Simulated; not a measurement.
# O4Os, HSE06 with spin-orbit coupling: a self-consistent calculation at fixed positions

Program: an electronic-structure code (development build), plane waves with its own PAW datasets. The cell matches entry 2311032 of the Crystallography Open Database, at 0.982 times its volume per atom.

## Input

Lengths are in Å, energies in eV and positions fractional. Keys for the starting density, mixing and convergence are left out.

```yaml
crystal:
  lattice:
    - [0.0, 4.492146, 0.0]
    - [4.303317, -2.246073, 0.0]
    - [2.208973, 0.0, -4.172021]
  atoms:
    - { symbol: O, position: [0.34, 0.26, 0.07] }
    - { symbol: O, position: [0.08, 0.74, 0.93] }
    - { symbol: O, position: [0.9, 0.22, 0.69] }
    - { symbol: O, position: [0.68, 0.78, 0.31] }
    - { symbol: Os, position: [0.0, 0.0, 0.0] }
kpoints:
  mp_grid: { grid: [3, 3, 3], shift: [0, 0, 0] }
magnetization:
  noncollinear: true
  spin_orbit: true
scf:
  occupations: { method: fermi_dirac }
hamiltonian:
  pseudopotentials: { kind: paw_fr }
  xc: hse06
basis:
  ecutwfc: 420
```

## Result

The hybrid ran on the mesh above. Its free energy and density were then corrected to a 5×5×4 mesh, by adding the change that a PBE run showed between the two meshes.

- Free energy: -13656.4977 eV per cell, -2731.2995 eV per atom (its zero depends on the PAW datasets)
- Valence electrons: 40
- k-points at the start of the run: 10
- Spin: spinor wavefunctions, with every site's spin moment under 0.01 μB

Electrons near each atom are the smooth valence density's integral over a sphere (radii in Å: O 0.95, Os 1.40). The spheres may overlap, only waves up to 11 Å⁻¹ are summed, and the values aren't ionic charges.

| Atom | Electrons |
|---|---|
| O 1 | 5.92 |
| O 2 | 5.92 |
| O 3 | 5.90 |
| O 4 | 5.90 |
| Os 5 | 18.39 |

Long-wave Fourier components of the smooth valence density, as its integral over the cell times exp(-iG·r), in electrons:

| h k l | d, Å | Re | Im |
|---|---|---|---|
| 0 0 1 | 4.172 | 16.7 | 0.00 |
| 1 0 0 | 3.868 | 14.3 | 0.85 |
| 1 -1 0 | 3.868 | 14.3 | 0.85 |
| 0 1 1 | 3.846 | 14.2 | 0.00 |
| 0 1 0 | 3.803 | 11.8 | 0.00 |
| 1 0 1 | 3.248 | 10.7 | 0.00 |
| 1 -1 -1 | 3.248 | 10.7 | 0.00 |
| 1 0 -1 | 2.550 | 7.42 | -13.8 |
| 1 -1 1 | 2.550 | 7.42 | -13.8 |
| 1 1 1 | 2.397 | 6.80 | 14.2 |
| 1 -2 -1 | 2.397 | 6.80 | 14.2 |
| 0 1 2 | 2.351 | -5.07 | 0.00 |
| 0 1 -1 | 2.321 | 2.08 | 0.00 |
| 2 -1 0 | 2.246 | -5.86 | 0.00 |

This state isn't known to be the ground state.
